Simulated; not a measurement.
# Yb2Ge2Ni2, r2SCAN: a self-consistent calculation at fixed positions

Program: an electronic-structure code (development build), plane waves with its own PAW datasets. The cell is a known structure type with other elements put in, at an estimated volume. It was generated, and needn't be a real material.

## Input

Lengths are in Å, energies in eV and positions fractional. Keys for the starting density, mixing and convergence are left out.

```yaml
crystal:
  lattice:
    - [2.180683, 3.777052, 0.0]
    - [-2.180683, 3.777052, 0.0]
    - [0.0, 0.0, 7.013461]
  atoms:
    - { symbol: Yb, position: [0.0, 0.0, 0.25] }
    - { symbol: Yb, position: [0.0, 0.0, 0.75] }
    - { symbol: Ge, position: [0.3333, 0.3334, 0.0619] }
    - { symbol: Ge, position: [0.6666, 0.6667, 0.5619] }
    - { symbol: Ni, position: [0.3333, 0.3334, 0.4778] }
    - { symbol: Ni, position: [0.6666, 0.6667, 0.9778] }
kpoints:
  mp_grid: { grid: [5, 5, 3], shift: [0.0, 0.0, 0.0] }
magnetization:
  spin_polarized: false
scf:
  occupations: { method: fermi_dirac }
  lower_state_search: standard
hamiltonian:
  pseudopotentials: { kind: paw }
  xc: r2scan
basis:
  ecutwfc: 500
```

## Result

- Free energy: -47911.1925 eV per cell, -7985.1987 eV per atom (its zero depends on the PAW datasets)
- Energy extrapolated to zero smearing: -47911.0203 eV per cell
- Valence electrons: 112
- k-points at the start of the run: 24
- Spin: not polarised

Electrons near each atom are the smooth valence density's integral over a sphere (radii in Å: Yb 1.40, Ge 1.40, Ni 1.38). The spheres may overlap, only waves up to 11 Å⁻¹ are summed, and the values aren't ionic charges.

| Atom | Electrons |
|---|---|
| Yb 1 | 22.04 |
| Yb 2 | 22.04 |
| Ge 3 | 13.06 |
| Ge 4 | 13.06 |
| Ni 5 | 17.53 |
| Ni 6 | 17.53 |

Long-wave Fourier components of the smooth valence density, as the integral over the cell of the density times exp(-iG·r), in electrons:

| h k l | d, Å | Re | Im |
|---|---|---|---|
| 0 1 0 | 3.777 | 11.0 | 0.01 |
| 1 0 0 | 3.777 | 11.0 | -0.01 |
| 1 1 0 | 3.777 | 11.0 | 0.00 |
| 0 0 2 | 3.507 | 7.43 | -6.80 |
| 0 1 1 | 3.325 | -10.2 | 8.09 |
| 0 1 -1 | 3.325 | 10.2 | 8.08 |
| 1 0 1 | 3.325 | -10.2 | 8.08 |
| 1 0 -1 | 3.325 | 10.2 | 8.09 |
| 1 1 1 | 3.325 | 10.2 | -8.08 |
| 1 1 -1 | 3.325 | -10.2 | -8.08 |
| 0 1 2 | 2.570 | -47.9 | 2.71 |
| 0 1 -2 | 2.570 | -47.9 | -2.69 |
| 1 0 2 | 2.570 | -47.9 | 2.69 |
| 1 0 -2 | 2.570 | -47.9 | -2.71 |

This state isn't known to be the ground state. Spin polarisation was switched off, and a magnetic state may lie much lower.
